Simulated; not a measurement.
# As10Nd2, r2SCAN: a self-consistent calculation at fixed positions

Program: an electronic-structure code (development build), plane waves with its own PAW datasets. The cell is a known structure type with other elements put in, then strained and with its atoms displaced. It was generated, and needn't be a real material.

## Input

Lengths are in Å, energies in eV and positions fractional. Keys for the starting density, mixing and convergence are left out.

```yaml
crystal:
  lattice:
    - [5.140289, -0.137897, 0.061335]
    - [-0.264322, 9.801229, 0.334803]
    - [-1.154752, 0.218492, 5.271109]
  atoms:
    - { symbol: As, position: [0.272697, 0.241586, 0.897998] }
    - { symbol: As, position: [0.71964, 0.75308, 0.100249] }
    - { symbol: As, position: [0.388588, 0.591782, 0.042126] }
    - { symbol: As, position: [0.617525, 0.092244, 0.961452] }
    - { symbol: As, position: [0.624275, 0.403617, 0.958608] }
    - { symbol: As, position: [0.386585, 0.911576, 0.042855] }
    - { symbol: As, position: [0.299244, 0.539007, 0.398175] }
    - { symbol: As, position: [0.714874, 0.029798, 0.594702] }
    - { symbol: As, position: [0.700553, 0.47114, 0.581214] }
    - { symbol: As, position: [0.278061, 0.97261, 0.402255] }
    - { symbol: Nd, position: [0.022559, 0.247211, 0.360578] }
    - { symbol: Nd, position: [0.982512, 0.757217, 0.652297] }
kpoints:
  mp_grid: { grid: [4, 2, 4], shift: [0.5, 0.5, 0.5] }
magnetization:
  spin_polarized: false
scf:
  occupations: { method: fermi_dirac, width: 0.0691 }
  lower_state_search: standard
hamiltonian:
  pseudopotentials: { kind: paw }
  xc: r2scan
basis:
  ecutwfc: 500
```

## Result

- Free energy: -63333.3883 eV per cell, -5277.7824 eV per atom (its zero depends on the PAW datasets)
- Energy extrapolated to zero smearing: -63333.1416 eV per cell
- Valence electrons: 178
- k-points at the start of the run: 16
- Spin: not polarised

Electrons near each atom are the smooth valence density's integral over a sphere (radii in Å: As 1.40, Nd 1.40). The spheres may overlap, only waves up to 11 Å⁻¹ are summed, and the values aren't ionic charges.

| Atom | Electrons |
|---|---|
| As 1 | 14.36 |
| As 2 | 14.41 |
| As 3 | 14.72 |
| As 4 | 14.64 |
| As 5 | 14.50 |
| As 6 | 14.65 |
| As 7 | 14.64 |
| As 8 | 14.37 |
| As 9 | 14.51 |
| As 10 | 14.39 |
| Nd 11 | 11.51 |
| Nd 12 | 11.51 |

Long-wave Fourier components of the smooth valence density, as its integral over the cell times exp(-iG·r), in electrons:

| h k l | d, Å | Re | Im |
|---|---|---|---|
| 0 1 0 | 9.772 | 2.42 | 0.05 |
| 0 0 1 | 5.275 | 14.9 | -1.38 |
| 1 0 0 | 5.032 | -34.4 | 0.45 |
| 0 2 0 | 4.886 | 21.6 | -2.10 |
| 0 1 1 | 4.784 | 12.6 | 1.16 |
| 1 -1 0 | 4.544 | 1.99 | -0.31 |
| 0 1 -1 | 4.511 | -10.7 | -1.43 |
| 1 1 0 | 4.406 | 3.23 | -1.78 |
| 1 0 -1 | 4.070 | -16.5 | -1.02 |
| 1 -1 -1 | 3.876 | -16.2 | 0.07 |
| 0 2 1 | 3.717 | -26.5 | -1.69 |
| 1 1 -1 | 3.648 | 10.7 | 1.09 |
| 1 -2 0 | 3.574 | -32.2 | -1.29 |
| 0 2 -1 | 3.465 | -24.4 | 2.02 |

This state isn't known to be the ground state.
